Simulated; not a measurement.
# OsIr2Mo3P3, r2SCAN +U: a self-consistent calculation at fixed positions

Program: an electronic-structure code (development build), plane waves with its own PAW datasets. The cell is a crystal's, with a point defect. It was generated, and needn't be a real material.

## Input

Lengths are in Å, energies in eV and positions fractional. Keys for the starting density, mixing and convergence are left out.

```yaml
crystal:
  lattice:
    - [3.047397, 5.241644, 0.049608]
    - [-3.146253, 5.298719, -0.00219]
    - [0.032735, 0.017301, 3.956948]
  atoms:
    - { symbol: Os, position: [0.239369, 0.762129, 0.02029] }
    - { symbol: Ir, position: [0.731414, 0.009055, 0.998778] }
    - { symbol: Ir, position: [0.004123, 0.248562, 0.99048] }
    - { symbol: Mo, position: [0.57723, 0.409255, 0.48897] }
    - { symbol: Mo, position: [0.41145, 0.000744, 0.501537] }
    - { symbol: Mo, position: [0.985734, 0.594222, 0.508311] }
    - { symbol: P, position: [0.337915, 0.33923, 0.994644] }
    - { symbol: P, position: [0.66909, 0.658252, 0.010247] }
    - { symbol: P, position: [0.9965, 0.996955, 0.488721] }
kpoints:
  mp_grid: { grid: [4, 4, 5], shift: [0.5, 0.0, 0.0] }
magnetization:
  spin_polarized: false
scf:
  occupations: { method: cold, width: 0.053 }
  lower_state_search: "off"
hamiltonian:
  pseudopotentials: { kind: paw }
  xc: r2scan
  hubbard:
    projectors: all-electron-ortho-atomic
    sites:
      - { species: Mo, l: d, u_eff: 0.94 }
      - { species: Os, l: d, u_eff: 3.51 }
basis:
  ecutwfc: 500
```

## Result

- Free energy: -52471.5932 eV per cell, -5830.1770 eV per atom (its zero depends on the PAW datasets)
- Energy extrapolated to zero smearing: -52471.5939 eV per cell
- Valence electrons: 107
- k-points at the start of the run: 40
- Spin: not polarised

Electrons near each atom are the smooth valence density's integral over a sphere (radii in Å: Os 1.40, Ir 1.40, Mo 1.40, P 1.39). The spheres may overlap, only waves up to 11 Å⁻¹ are summed, and the values aren't ionic charges.

| Atom | Electrons |
|---|---|
| Os 1 | 15.37 |
| Ir 2 | 16.46 |
| Ir 3 | 16.40 |
| Mo 4 | 12.64 |
| Mo 5 | 12.62 |
| Mo 6 | 12.62 |
| P 7 | 5.39 |
| P 8 | 5.28 |
| P 9 | 5.36 |

Eigenvalues of the Hubbard occupation matrices (for one spin):

- Os 1 5d: 0.68 0.68 0.72 0.75 0.82
- Mo 4 4d: 0.47 0.50 0.52 0.54 0.69
- Mo 5 4d: 0.47 0.48 0.52 0.56 0.66
- Mo 6 4d: 0.45 0.50 0.52 0.54 0.69

Long-wave Fourier components of the smooth valence density, as its integral over the cell times exp(-iG·r), in electrons:

| h k l | d, Å | Re | Im |
|---|---|---|---|
| 0 1 0 | 5.383 | 7.41 | -1.56 |
| 1 0 0 | 5.296 | 4.96 | 0.94 |
| 1 1 0 | 5.269 | 4.16 | 0.52 |
| 0 0 1 | 3.956 | 9.61 | -0.99 |
| 0 1 -1 | 3.203 | 11.2 | -1.79 |
| 1 0 1 | 3.199 | 11.1 | 1.64 |
| 1 1 1 | 3.178 | 11.2 | -2.89 |
| 0 1 1 | 3.173 | 14.1 | -1.59 |
| 1 1 -1 | 3.150 | 10.6 | 1.90 |
| 1 0 -1 | 3.141 | 12.7 | -0.95 |
| 1 -1 0 | 3.096 | -14.3 | 2.73 |
| 1 2 0 | 3.080 | -13.4 | 3.82 |
| 2 1 0 | 3.031 | -15.4 | -8.08 |
| 0 2 0 | 2.692 | 4.23 | -0.07 |

This state isn't known to be the ground state.
